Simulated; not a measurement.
# F6PtZn, PBE: a self-consistent calculation at fixed positions

Program: an electronic-structure code (development build), plane waves with its own PAW datasets. The cell is a slab in vacuum. It was generated, and needn't be a real material.

## Input

Lengths are in Å, energies in eV and positions fractional. Keys for the starting density, mixing and convergence are left out.

```yaml
crystal:
  lattice:
    - [5.387621, 0.0, 0.0]
    - [-0.007163, 4.940874, 0.0]
    - [0.0, 0.0, 11.392405]
  atoms:
    - { symbol: F, position: [0.403705, 0.234615, 0.275218] }
    - { symbol: F, position: [0.694883, 0.154726, 0.058217] }
    - { symbol: F, position: [0.594008, 0.687932, 0.139187] }
    - { symbol: F, position: [0.914798, 0.971657, 0.243065] }
    - { symbol: F, position: [0.073947, 0.516479, 0.14514] }
    - { symbol: F, position: [0.143383, 0.028711, 0.04327] }
    - { symbol: Pt, position: [0.88784, 0.853381, 0.097017] }
    - { symbol: Zn, position: [0.340523, 0.346463, 0.120287] }
kpoints:
  mp_grid: { grid: [4, 4, 1], shift: [0.0, 0.0, 0.0] }
magnetization:
  spin_polarized: false
scf:
  occupations: { method: fermi_dirac }
  lower_state_search: "off"
hamiltonian:
  pseudopotentials: { kind: paw }
  xc: pbe
basis:
  ecutwfc: 420
```

## Result

- Free energy: -20684.3406 eV per cell, -2585.5426 eV per atom (its zero depends on the PAW datasets)
- Energy extrapolated to zero smearing: -20684.3149 eV per cell
- Valence electrons: 72
- k-points at the start of the run: 10
- Spin: not polarised

Electrons near each atom are the smooth valence density's integral over a sphere (radii in Å: F 0.96, Pt 1.40, Zn 1.40). The spheres may overlap, only waves up to 11 Å⁻¹ are summed, and the values aren't ionic charges.

| Atom | Electrons |
|---|---|
| F 1 | 6.63 |
| F 2 | 6.74 |
| F 3 | 6.78 |
| F 4 | 6.72 |
| F 5 | 6.80 |
| F 6 | 6.90 |
| Pt 7 | 18.31 |
| Zn 8 | 12.08 |

Long-wave Fourier components of the smooth valence density, as its integral over the cell times exp(-iG·r), in electrons:

| h k l | d, Å | Re | Im |
|---|---|---|---|
| 0 0 1 | 11.392 | 43.1 | -46.7 |
| 0 0 2 | 5.696 | 0.53 | -43.6 |
| 1 0 0 | 5.388 | 7.95 | 2.17 |
| 0 1 0 | 4.941 | 11.0 | -2.19 |
| 1 0 1 | 4.870 | 8.27 | 0.16 |
| 1 0 -1 | 4.870 | 7.57 | 6.84 |
| 0 1 1 | 4.533 | 5.32 | -1.48 |
| 0 1 -1 | 4.533 | 8.53 | 6.17 |
| 1 0 2 | 3.914 | 7.38 | -4.11 |
| 1 0 -2 | 3.914 | 0.61 | 9.98 |
| 0 0 3 | 3.797 | -11.0 | -23.1 |
| 0 1 2 | 3.732 | 11.4 | 2.47 |
| 0 1 -2 | 3.732 | -0.61 | 1.38 |
| 1 -1 0 | 3.644 | 27.4 | -2.52 |

This state isn't known to be the ground state.
